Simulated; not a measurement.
# As4Tb2, a composed functional: a self-consistent calculation at fixed positions

Program: an electronic-structure code (development build), plane waves with its own PAW datasets. The cell is a known structure type with other elements put in, at an estimated volume. It was generated, and needn't be a real material.

## Input

Lengths are in Å, energies in eV and positions fractional. Keys for the starting density, mixing and convergence are left out.

```yaml
crystal:
  lattice:
    - [0.0, 4.06225732, 4.06225732]
    - [4.06225732, 0.0, 4.06225732]
    - [4.06225732, 4.06225732, 0.0]
  atoms:
    - { symbol: As, position: [0.625, 0.625, 0.625] }
    - { symbol: As, position: [0.125, 0.625, 0.625] }
    - { symbol: As, position: [0.625, 0.625, 0.125] }
    - { symbol: As, position: [0.625, 0.125, 0.625] }
    - { symbol: Tb, position: [0.0, 0.0, 0.0] }
    - { symbol: Tb, position: [0.25, 0.25, 0.25] }
kpoints:
  mp_grid: { grid: [4, 4, 4], shift: [0.0, 0.0, 0.0] }
magnetization:
  spin_polarized: false
scf:
  occupations: { method: fermi_dirac }
  lower_state_search: "off"
hamiltonian:
  pseudopotentials: { kind: paw }
  xc: { exchange: b88, correlation: lda }
basis:
  ecutwfc: 420
```

## Result

- Free energy: -39705.3652 eV per cell, -6617.5609 eV per atom (its zero depends on the PAW datasets)
- Energy extrapolated to zero smearing: -39704.5537 eV per cell
- Valence electrons: 98
- k-points at the start of the run: 8
- Spin: not polarised

Electrons near each atom are the smooth valence density's integral over a sphere (radii in Å: As 1.40, Tb 1.40). The spheres may overlap, only waves up to 11 Å⁻¹ are summed, and the values aren't ionic charges.

| Atom | Electrons |
|---|---|
| As 1 | 13.98 |
| As 2 | 13.98 |
| As 3 | 13.98 |
| As 4 | 13.98 |
| Tb 5 | 16.91 |
| Tb 6 | 16.91 |

Long-wave Fourier components of the smooth valence density, as its integral over the cell times exp(-iG·r), in electrons:

| h k l | d, Å | Re | Im |
|---|---|---|---|
| 0 0 1 | 4.691 | -2.66 | 2.66 |
| 0 1 0 | 4.691 | -2.66 | 2.66 |
| 1 0 0 | 4.691 | -2.66 | 2.66 |
| 1 1 1 | 4.691 | -2.66 | -2.66 |
| 0 1 -1 | 2.872 | 22.5 | 0.00 |
| 1 0 -1 | 2.872 | 22.5 | 0.00 |
| 1 1 2 | 2.872 | 22.5 | 0.00 |
| 1 2 1 | 2.872 | 22.5 | 0.00 |
| 1 -1 0 | 2.872 | 22.5 | 0.00 |
| 2 1 1 | 2.872 | 22.5 | 0.00 |
| 0 1 2 | 2.450 | 22.2 | 22.2 |
| 0 2 1 | 2.450 | 22.2 | 22.2 |
| 1 0 2 | 2.450 | 22.2 | 22.2 |
| 1 1 -1 | 2.450 | 22.2 | -22.2 |

A later search on this cell and these settings reached a state 47 meV per atom lower, so the state above isn't the ground state.
